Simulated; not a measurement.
# Nb2S2C, PBEsol: a self-consistent calculation at fixed positions

Program: an electronic-structure code (development build), plane waves with its own PAW datasets. The cell matches entry 1532143 of the Crystallography Open Database, at 0.998 times its volume per atom.

## Input

Lengths are in Å, energies in eV and positions fractional. Keys for the starting density, mixing and convergence are left out.

```yaml
crystal:
  lattice:
    - [1.635659, 2.833038, 0.0]
    - [-1.635659, 2.833038, 0.0]
    - [0.0, -1.888692, 8.481379]
  atoms:
    - { symbol: Nb, position: [0.374, 0.374, 0.122] }
    - { symbol: Nb, position: [0.626, 0.626, 0.878] }
    - { symbol: S, position: [0.23, 0.23, 0.69] }
    - { symbol: S, position: [0.77, 0.77, 0.31] }
    - { symbol: C, position: [0.0, 0.0, 0.0] }
kpoints:
  mp_grid: { grid: [6, 6, 2], shift: [0.0, 0.0, 0.5] }
magnetization:
  spin_polarized: false
scf:
  occupations: { method: fermi_dirac }
  lower_state_search: "off"
hamiltonian:
  pseudopotentials: { kind: paw }
  xc: pbesol
basis:
  ecutwfc: 420
```

## Result

- Free energy: -11011.7182 eV per cell, -2202.3436 eV per atom (its zero depends on the PAW datasets)
- Energy extrapolated to zero smearing: -11011.6968 eV per cell
- Valence electrons: 42
- k-points at the start of the run: 21
- Spin: not polarised

Electrons near each atom are the smooth valence density's integral over a sphere (radii in Å: Nb 1.40, S 1.32, C 1.06). The spheres may overlap, only waves up to 11 Å⁻¹ are summed, and the values aren't ionic charges.

| Atom | Electrons |
|---|---|
| Nb 1 | 11.91 |
| Nb 2 | 11.91 |
| S 3 | 5.40 |
| S 4 | 5.40 |
| C 5 | 4.19 |

Long-wave Fourier components of the smooth valence density, as its integral over the cell times exp(-iG·r), in electrons:

| h k l | d, Å | Re | Im |
|---|---|---|---|
| 0 0 1 | 8.481 | 16.7 | 0.00 |
| 0 0 2 | 4.241 | -1.92 | 0.00 |
| 0 0 3 | 2.827 | -1.98 | 0.00 |
| 1 1 -1 | 2.816 | -6.05 | 0.00 |
| 0 1 0 | 2.816 | -6.04 | 0.00 |
| 1 0 0 | 2.816 | -6.04 | 0.00 |
| 1 1 0 | 2.765 | -2.33 | 0.00 |
| 0 1 -1 | 2.765 | -2.33 | 0.00 |
| 1 0 -1 | 2.765 | -2.33 | 0.00 |
| 1 1 -2 | 2.588 | -5.85 | 0.00 |
| 0 1 1 | 2.588 | -5.85 | 0.00 |
| 1 0 1 | 2.588 | -5.85 | 0.00 |
| 1 1 1 | 2.475 | 11.1 | 0.00 |
| 0 1 -2 | 2.475 | 11.1 | 0.00 |

This state isn't known to be the ground state.
